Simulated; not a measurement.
# Pd2Cu2Se10Rb2, PBE: a self-consistent calculation at fixed positions

Program: an electronic-structure code (development build), plane waves with its own PAW datasets. The cell is strained, with displaced atoms. It was generated, and needn't be a real material.

## Input

Lengths are in Å, energies in eV and positions fractional. Keys for the starting density, mixing and convergence are left out.

```yaml
crystal:
  lattice:
    - [6.409539, -0.130518, -0.12277]
    - [-0.151683, 7.189985, -0.379975]
    - [-2.133129, -0.419542, 9.109519]
  atoms:
    - { symbol: Pd, position: [0.483692, 0.010201, 0.494837] }
    - { symbol: Pd, position: [0.495179, 0.475149, 0.484818] }
    - { symbol: Cu, position: [0.123337, 0.259066, 0.623772] }
    - { symbol: Cu, position: [0.932826, 0.731247, 0.39589] }
    - { symbol: Se, position: [0.726624, 0.240243, 0.636478] }
    - { symbol: Se, position: [0.280791, 0.763547, 0.352538] }
    - { symbol: Se, position: [0.711698, 0.22901, 0.899223] }
    - { symbol: Se, position: [0.293105, 0.739208, 0.109475] }
    - { symbol: Se, position: [0.044082, 0.730908, 0.67934] }
    - { symbol: Se, position: [0.984059, 0.252631, 0.339306] }
    - { symbol: Se, position: [0.310038, 0.982868, 0.708459] }
    - { symbol: Se, position: [0.695832, 0.470707, 0.292787] }
    - { symbol: Se, position: [0.678356, 0.983452, 0.292586] }
    - { symbol: Se, position: [0.325888, 0.501546, 0.701051] }
    - { symbol: Rb, position: [0.248259, 0.245614, 0.064473] }
    - { symbol: Rb, position: [0.746153, 0.7484, 0.954159] }
kpoints:
  mp_grid: { grid: [3, 3, 2], shift: [0.5, 0.5, 0.5] }
magnetization:
  spin_polarized: false
scf:
  occupations: { method: fermi_dirac }
  lower_state_search: "off"
hamiltonian:
  pseudopotentials: { kind: paw }
  xc: pbe
basis:
  ecutwfc: 420
```

## Result

- Free energy: -88426.4807 eV per cell, -5526.6550 eV per atom (its zero depends on the PAW datasets)
- Energy extrapolated to zero smearing: -88426.4635 eV per cell
- Valence electrons: 252
- k-points at the start of the run: 9
- Spin: not polarised

Electrons near each atom are the smooth valence density's integral over a sphere (radii in Å: Pd 1.40, Cu 1.40, Se 1.40, Rb 1.40). The spheres may overlap, only waves up to 11 Å⁻¹ are summed, and the values aren't ionic charges.

| Atom | Electrons |
|---|---|
| Pd 1 | 17.60 |
| Pd 2 | 17.23 |
| Cu 3 | 18.82 |
| Cu 4 | 18.57 |
| Se 5 | 15.11 |
| Se 6 | 15.27 |
| Se 7 | 14.89 |
| Se 8 | 15.02 |
| Se 9 | 14.97 |
| Se 10 | 14.90 |
| Se 11 | 15.03 |
| Se 12 | 15.05 |
| Se 13 | 14.91 |
| Se 14 | 15.23 |
| Rb 15 | 7.46 |
| Rb 16 | 7.46 |

Long-wave Fourier components of the smooth valence density, as its integral over the cell times exp(-iG·r), in electrons:

| h k l | d, Å | Re | Im |
|---|---|---|---|
| 0 0 1 | 9.029 | -72.8 | -1.95 |
| 0 1 0 | 7.156 | -1.70 | -3.25 |
| 1 0 0 | 6.203 | -10.5 | -9.12 |
| 0 1 -1 | 5.917 | -26.7 | 2.62 |
| 1 0 -1 | 5.840 | -24.3 | 4.71 |
| 0 1 1 | 5.343 | 32.6 | 5.44 |
| 1 -1 0 | 4.846 | -33.6 | -4.04 |
| 1 0 1 | 4.603 | 22.6 | 7.48 |
| 1 1 0 | 4.543 | 23.1 | 4.69 |
| 1 1 -1 | 4.539 | 20.7 | -1.28 |
| 0 0 2 | 4.515 | -15.0 | 2.31 |
| 1 -1 -1 | 4.511 | -9.13 | 5.41 |
| 1 0 -2 | 4.182 | 32.6 | 2.99 |
| 1 -1 1 | 4.064 | 6.23 | 10.1 |

This state isn't known to be the ground state.
